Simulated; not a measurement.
# K2Cu2Hf2Cl6, a composed functional: a self-consistent calculation at fixed positions

Program: an electronic-structure code (development build), plane waves with its own PAW datasets. The cell is a known structure type with other elements put in, at an estimated volume. It was generated, and needn't be a real material.

## Input

Lengths are in Å, energies in eV and positions fractional. Keys for the starting density, mixing and convergence are left out.

```yaml
crystal:
  lattice:
    - [3.881236, 0.0, 0.0]
    - [1.940618, -7.315039, 0.0]
    - [0.0, 0.0, -10.197512]
  atoms:
    - { symbol: K, position: [0.7447, 0.5106, 0.75] }
    - { symbol: K, position: [0.2553, 0.4894, 0.25] }
    - { symbol: Cu, position: [0.4613, 0.0774, 0.75] }
    - { symbol: Cu, position: [0.5387, 0.9226, 0.25] }
    - { symbol: Hf, position: [0.0, 0.0, 0.0] }
    - { symbol: Hf, position: [0.0, 0.0, 0.5] }
    - { symbol: Cl, position: [0.063, 0.874, 0.75] }
    - { symbol: Cl, position: [0.937, 0.126, 0.25] }
    - { symbol: Cl, position: [0.378, 0.244, 0.9515] }
    - { symbol: Cl, position: [0.622, 0.756, 0.4515] }
    - { symbol: Cl, position: [0.622, 0.756, 0.0485] }
    - { symbol: Cl, position: [0.378, 0.244, 0.5485] }
kpoints:
  mp_grid: { grid: [5, 3, 2], shift: [0.0, 0.5, 0.0] }
magnetization:
  spin_polarized: false
scf:
  occupations: { method: fermi_dirac }
  lower_state_search: "off"
hamiltonian:
  pseudopotentials: { kind: paw }
  xc: { exchange: r2scan, correlation: pbesol }
basis:
  ecutwfc: 500
```

## Result

- Free energy: -54381.6406 eV per cell, -4531.8034 eV per atom (its zero depends on the PAW datasets)
- Energy extrapolated to zero smearing: -54381.4478 eV per cell
- Valence electrons: 150
- k-points at the start of the run: 16
- Spin: not polarised

Electrons near each atom are the smooth valence density's integral over a sphere (radii in Å: K 1.40, Cu 1.40, Hf 1.40, Cl 1.28). The spheres may overlap, only waves up to 11 Å⁻¹ are summed, and the values aren't ionic charges.

| Atom | Electrons |
|---|---|
| K 1 | 7.82 |
| K 2 | 7.82 |
| Cu 3 | 18.47 |
| Cu 4 | 18.47 |
| Hf 5 | 23.91 |
| Hf 6 | 23.91 |
| Cl 7 | 6.35 |
| Cl 8 | 6.35 |
| Cl 9 | 6.32 |
| Cl 10 | 6.32 |
| Cl 11 | 6.32 |
| Cl 12 | 6.32 |

Long-wave Fourier components of the smooth valence density, as its integral over the cell times exp(-iG·r), in electrons:

| h k l | d, Å | Re | Im |
|---|---|---|---|
| 0 1 0 | 7.315 | 73.8 | 0.00 |
| 0 1 1 | 5.944 | 14.2 | 0.00 |
| 0 1 -1 | 5.944 | -14.2 | 0.00 |
| 0 0 2 | 5.099 | 3.18 | 0.00 |
| 0 1 2 | 4.183 | 18.6 | 0.00 |
| 0 1 -2 | 4.183 | 18.6 | 0.00 |
| 1 0 0 | 3.752 | 3.47 | 0.00 |
| 1 1 0 | 3.752 | 3.47 | 0.00 |
| 0 2 0 | 3.658 | 50.4 | 0.00 |
| 1 0 1 | 3.521 | 2.81 | 0.00 |
| 1 0 -1 | 3.521 | -2.81 | 0.00 |
| 1 1 1 | 3.521 | -2.81 | 0.00 |
| 1 1 -1 | 3.521 | 2.81 | 0.00 |
| 0 2 1 | 3.443 | 19.2 | 0.00 |

This state isn't known to be the ground state.
